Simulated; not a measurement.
# AsC2O2H5, PBE: a self-consistent calculation at fixed positions

Program: an electronic-structure code (development build), plane waves with its own PAW datasets. The cell is a known structure type with other elements put in, then strained and with its atoms displaced. It was generated, and needn't be a real material.

## Input

Lengths are in Å, energies in eV and positions fractional. Keys for the starting density, mixing and convergence are left out.

```yaml
crystal:
  lattice:
    - [0.725129, 3.241462, 2.64474]
    - [2.568951, -3.503627, 2.7121]
    - [3.024678, 3.369486, -2.545197]
  atoms:
    - { symbol: As, position: [0.465731, 0.029529, 0.934039] }
    - { symbol: C, position: [0.897973, 0.759334, 0.420337] }
    - { symbol: C, position: [0.618604, 0.715768, 0.687841] }
    - { symbol: O, position: [0.913378, 0.545229, 0.158507] }
    - { symbol: O, position: [0.071658, 0.013151, 0.485653] }
    - { symbol: H, position: [0.426222, 0.557489, 0.606918] }
    - { symbol: H, position: [0.76483, 0.611632, 0.797514] }
    - { symbol: H, position: [0.324968, 0.993744, 0.120735] }
    - { symbol: H, position: [0.293117, 0.111225, 0.843628] }
    - { symbol: H, position: [0.662322, 0.202885, 0.986691] }
kpoints:
  mp_grid: { grid: [5, 4, 4], shift: [0.0, 0.5, 0.0] }
magnetization:
  spin_polarized: false
scf:
  occupations: { method: fermi_dirac }
  lower_state_search: "off"
hamiltonian:
  pseudopotentials: { kind: paw }
  xc: pbe
basis:
  ecutwfc: 420
```

## Result

- Free energy: -6559.9713 eV per cell, -655.9971 eV per atom (its zero depends on the PAW datasets)
- Energy extrapolated to zero smearing: -6559.9713 eV per cell
- Valence electrons: 40
- k-points at the start of the run: 40
- Spin: not polarised

Electrons near each atom are the smooth valence density's integral over a sphere (radii in Å: As 1.40, C 1.06, O 0.95, H 0.66). The spheres may overlap, only waves up to 11 Å⁻¹ are summed, and the values aren't ionic charges.

| Atom | Electrons |
|---|---|
| As 1 | 16.42 |
| C 2 | 4.74 |
| C 3 | 4.63 |
| O 4 | 5.79 |
| O 5 | 5.75 |
| H 6 | 0.81 |
| H 7 | 0.71 |
| H 8 | 1.42 |
| H 9 | 1.11 |
| H 10 | 1.13 |

Long-wave Fourier components of the smooth valence density, as its integral over the cell times exp(-iG·r), in electrons:

| h k l | d, Å | Re | Im |
|---|---|---|---|
| 0 1 0 | 4.668 | 12.2 | 4.36 |
| 0 0 1 | 4.558 | 6.51 | 2.95 |
| 0 1 -1 | 4.208 | 3.86 | -12.2 |
| 1 0 0 | 4.064 | -3.99 | 1.21 |
| 1 0 1 | 3.548 | -11.7 | -11.9 |
| 1 -1 1 | 3.347 | -21.8 | -3.83 |
| 1 1 0 | 3.087 | -13.4 | -5.22 |
| 1 -1 0 | 3.044 | -4.79 | -10.6 |
| 0 1 1 | 2.757 | 3.99 | 1.56 |
| 1 0 -1 | 2.692 | -12.4 | 9.02 |
| 1 1 -1 | 2.628 | -15.0 | 1.96 |
| 0 2 -1 | 2.527 | 5.82 | -3.15 |
| 1 1 1 | 2.489 | -11.5 | -1.04 |
| 0 1 -2 | 2.474 | 8.95 | -13.8 |

This state isn't known to be the ground state.
